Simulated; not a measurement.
# Tl3Ho, r2SCAN: a self-consistent calculation at fixed positions

Program: an electronic-structure code (development build), plane waves with its own PAW datasets. The cell is a known structure type with other elements put in, at an estimated volume. It was generated, and needn't be a real material.

## Input

Lengths are in Å, energies in eV and positions fractional. Keys for the starting density, mixing and convergence are left out.

```yaml
crystal:
  lattice:
    - [4.63654, 0.0, 0.0]
    - [0.0, 4.63654, 0.0]
    - [0.0, 0.0, 4.63654]
  atoms:
    - { symbol: Tl, position: [0.0, 0.5, 0.5] }
    - { symbol: Tl, position: [0.5, 0.0, 0.5] }
    - { symbol: Tl, position: [0.5, 0.5, 0.0] }
    - { symbol: Ho, position: [0.0, 0.0, 0.0] }
kpoints:
  mp_grid: { grid: [4, 4, 4], shift: [0.0, 0.0, 0.0] }
magnetization:
  spin_polarized: false
scf:
  occupations: { method: gaussian, width: 0.0658 }
  lower_state_search: standard
hamiltonian:
  pseudopotentials: { kind: paw }
  xc: r2scan
basis:
  ecutwfc: 500
```

## Result

- Free energy: -45704.7388 eV per cell, -11426.1847 eV per atom (its zero depends on the PAW datasets)
- Energy extrapolated to zero smearing: -45704.6999 eV per cell
- Valence electrons: 60
- k-points at the start of the run: 36 (the crystal's symmetry wasn't imposed)
- Spin: not polarised

Electrons near each atom are the smooth valence density's integral over a sphere (radii in Å: Tl 1.40, Ho 1.40). The spheres may overlap, only waves up to 11 Å⁻¹ are summed, and the values aren't ionic charges.

| Atom | Electrons |
|---|---|
| Tl 1 | 11.38 |
| Tl 2 | 11.38 |
| Tl 3 | 11.38 |
| Ho 4 | 18.89 |

Long-wave Fourier components of the smooth valence density, as its integral over the cell times exp(-iG·r), in electrons:

| h k l | d, Å | Re | Im |
|---|---|---|---|
| 0 0 1 | 4.636 | 7.21 | 0.00 |
| 0 1 0 | 4.636 | 7.21 | 0.00 |
| 1 0 0 | 4.636 | 7.21 | 0.00 |
| 0 1 1 | 3.279 | 6.67 | 0.00 |
| 0 1 -1 | 3.279 | 6.67 | 0.00 |
| 1 0 1 | 3.279 | 6.67 | 0.00 |
| 1 0 -1 | 3.279 | 6.67 | 0.00 |
| 1 1 0 | 3.279 | 6.67 | 0.00 |
| 1 -1 0 | 3.279 | 6.67 | 0.00 |
| 1 1 1 | 2.677 | 30.5 | 0.00 |
| 1 1 -1 | 2.677 | 30.5 | 0.00 |
| 1 -1 1 | 2.677 | 30.5 | 0.00 |
| 1 -1 -1 | 2.677 | 30.5 | 0.00 |
| 0 0 2 | 2.318 | 25.7 | 0.00 |

This state isn't known to be the ground state.
